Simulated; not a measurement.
# Br4Te4Si4, PBE: a self-consistent calculation at fixed positions

Program: an electronic-structure code (development build), plane waves with its own PAW datasets. The cell is a known structure type with other elements put in, then strained and with its atoms displaced. It was generated, and needn't be a real material.

## Input

Lengths are in Å, energies in eV and positions fractional. Keys for the starting density, mixing and convergence are left out.

```yaml
crystal:
  lattice:
    - [7.56916, -0.165968, 0.071044]
    - [-0.158878, 7.17795, -0.028461]
    - [-3.514965, 0.050948, 6.725182]
  atoms:
    - { symbol: Br, position: [0.312069, 0.425708, 0.584894] }
    - { symbol: Br, position: [0.664752, 0.914915, 0.887382] }
    - { symbol: Br, position: [0.692215, 0.597709, 0.421378] }
    - { symbol: Br, position: [0.38764, 0.112554, 0.180123] }
    - { symbol: Te, position: [0.810751, 0.344081, 0.045267] }
    - { symbol: Te, position: [0.195845, 0.833605, 0.458541] }
    - { symbol: Te, position: [0.188739, 0.644152, 0.942126] }
    - { symbol: Te, position: [0.824981, 0.081255, 0.590772] }
    - { symbol: Si, position: [0.995344, 0.181069, 0.345566] }
    - { symbol: Si, position: [0.949873, 0.709535, 0.092033] }
    - { symbol: Si, position: [0.950432, 0.80385, 0.590572] }
    - { symbol: Si, position: [0.064043, 0.323096, 0.904235] }
kpoints:
  mp_grid: { grid: [3, 3, 3], shift: [0.0, 0.0, 0.0] }
magnetization:
  spin_polarized: false
scf:
  occupations: { method: gaussian, width: 0.0364 }
  lower_state_search: "off"
hamiltonian:
  pseudopotentials: { kind: paw }
  xc: pbe
total_charge: 1
basis:
  ecutwfc: 420
```

## Result

- Free energy: -41600.1171 eV per cell, -3466.6764 eV per atom (its zero depends on the PAW datasets)
- Energy extrapolated to zero smearing: -41600.1143 eV per cell
- Valence electrons: 107
- k-points at the start of the run: 14
- Spin: not polarised

Electrons near each atom are the smooth valence density's integral over a sphere (radii in Å: Br 1.40, Te 1.40, Si 1.40). The spheres may overlap, only waves up to 11 Å⁻¹ are summed, and the values aren't ionic charges.

| Atom | Electrons |
|---|---|
| Br 1 | 5.93 |
| Br 2 | 5.98 |
| Br 3 | 6.06 |
| Br 4 | 5.92 |
| Te 5 | 14.15 |
| Te 6 | 14.03 |
| Te 7 | 14.14 |
| Te 8 | 14.19 |
| Si 9 | 3.02 |
| Si 10 | 3.03 |
| Si 11 | 3.66 |
| Si 12 | 3.10 |

Long-wave Fourier components of the smooth valence density, as its integral over the cell times exp(-iG·r), in electrons:

| h k l | d, Å | Re | Im |
|---|---|---|---|
| 0 1 0 | 7.173 | 2.54 | 4.88 |
| 0 0 1 | 6.758 | -1.29 | 2.88 |
| 1 0 0 | 6.737 | 21.2 | 1.24 |
| 1 0 -1 | 6.461 | 2.64 | -0.06 |
| 1 -1 0 | 5.018 | -23.9 | 4.69 |
| 0 1 -1 | 4.937 | -16.8 | -8.54 |
| 0 1 1 | 4.901 | -22.7 | -4.88 |
| 1 -1 -1 | 4.883 | -2.10 | -0.53 |
| 1 1 0 | 4.809 | 23.1 | 8.47 |
| 1 1 -1 | 4.722 | 3.20 | -5.82 |
| 1 0 1 | 3.955 | -2.03 | 5.98 |
| 1 0 -2 | 3.789 | -3.10 | 0.29 |
| 2 0 -1 | 3.777 | 0.32 | 1.64 |
| 0 2 0 | 3.586 | -4.82 | -1.03 |

This state isn't known to be the ground state.
